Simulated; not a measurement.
# Ti2Cd, r2SCAN: a self-consistent calculation at fixed positions

Program: an electronic-structure code (development build), plane waves with its own PAW datasets. The cell matches entry 1525205 of the Crystallography Open Database, at 1.044 times its volume per atom.

## Input

Lengths are in Å, energies in eV and positions fractional. Keys for the starting density, mixing and convergence are left out.

```yaml
crystal:
  lattice:
    - [-1.45336669, 1.45336669, 6.80774205]
    - [1.45336669, -1.45336669, 6.80774205]
    - [1.45336669, 1.45336669, -6.80774205]
  atoms:
    - { symbol: Ti, position: [0.324, 0.324, 0.0], spin: 1.0 }
    - { symbol: Ti, position: [0.676, 0.676, 0.0], spin: -1.0 }
    - { symbol: Cd, position: [0.0, 0.0, 0.0] }
kpoints:
  mp_grid: { grid: [6, 6, 9], shift: [0.0, 0.0, 0.0] }
magnetization:
  spin_polarized: true
scf:
  occupations: { method: methfessel_paxton, width: 0.0296 }
hamiltonian:
  pseudopotentials: { kind: paw }
  xc: r2scan
basis:
  ecutwfc: 500
```

## Result

- Free energy: -13277.1507 eV per cell, -4425.7169 eV per atom (its zero depends on the PAW datasets)
- Energy extrapolated to zero smearing: -13277.1507 eV per cell
- Valence electrons: 44
- k-points at the start of the run: 97
- Spin: collinear
- Total spin moment of the cell: about 0.0 μB

Electrons near each atom are the smooth valence density's integral over a sphere (radii in Å: Ti 1.40, Cd 1.40). The spheres may overlap, only waves up to 11 Å⁻¹ are summed, and the values aren't ionic charges. The spin moments are the program's own, from other spheres that don't overlap.

| Atom | Electrons | Spin moment, μB |
|---|---|---|
| Ti 1 | 10.78 | 0.30 |
| Ti 2 | 10.78 | -0.30 |
| Cd 3 | 18.86 | 0.00 |

Long-wave Fourier components of the smooth valence density, as its integral over the cell times exp(-iG·r), in electrons:

| h k l | d, Å | Re | Im |
|---|---|---|---|
| 1 1 -1 | 6.808 | 5.48 | 0.00 |
| 2 2 -2 | 3.404 | 10.2 | 0.00 |
| 0 1 0 | 2.843 | 6.82 | 0.00 |
| 0 1 -1 | 2.843 | 6.82 | 0.00 |
| 1 0 0 | 2.843 | 6.82 | 0.00 |
| 1 0 -1 | 2.843 | 6.82 | 0.00 |
| 1 2 -2 | 2.448 | 23.2 | 0.00 |
| 1 2 -1 | 2.448 | 23.2 | 0.00 |
| 2 1 -2 | 2.448 | 23.2 | 0.00 |
| 2 1 -1 | 2.448 | 23.2 | 0.00 |
| 3 3 -3 | 2.269 | 20.9 | 0.00 |
| 0 0 1 | 2.055 | 19.5 | 0.00 |
| 1 -1 0 | 2.055 | 19.5 | 0.00 |
| 2 3 -2 | 1.987 | 2.17 | 0.00 |

This state isn't known to be the ground state.
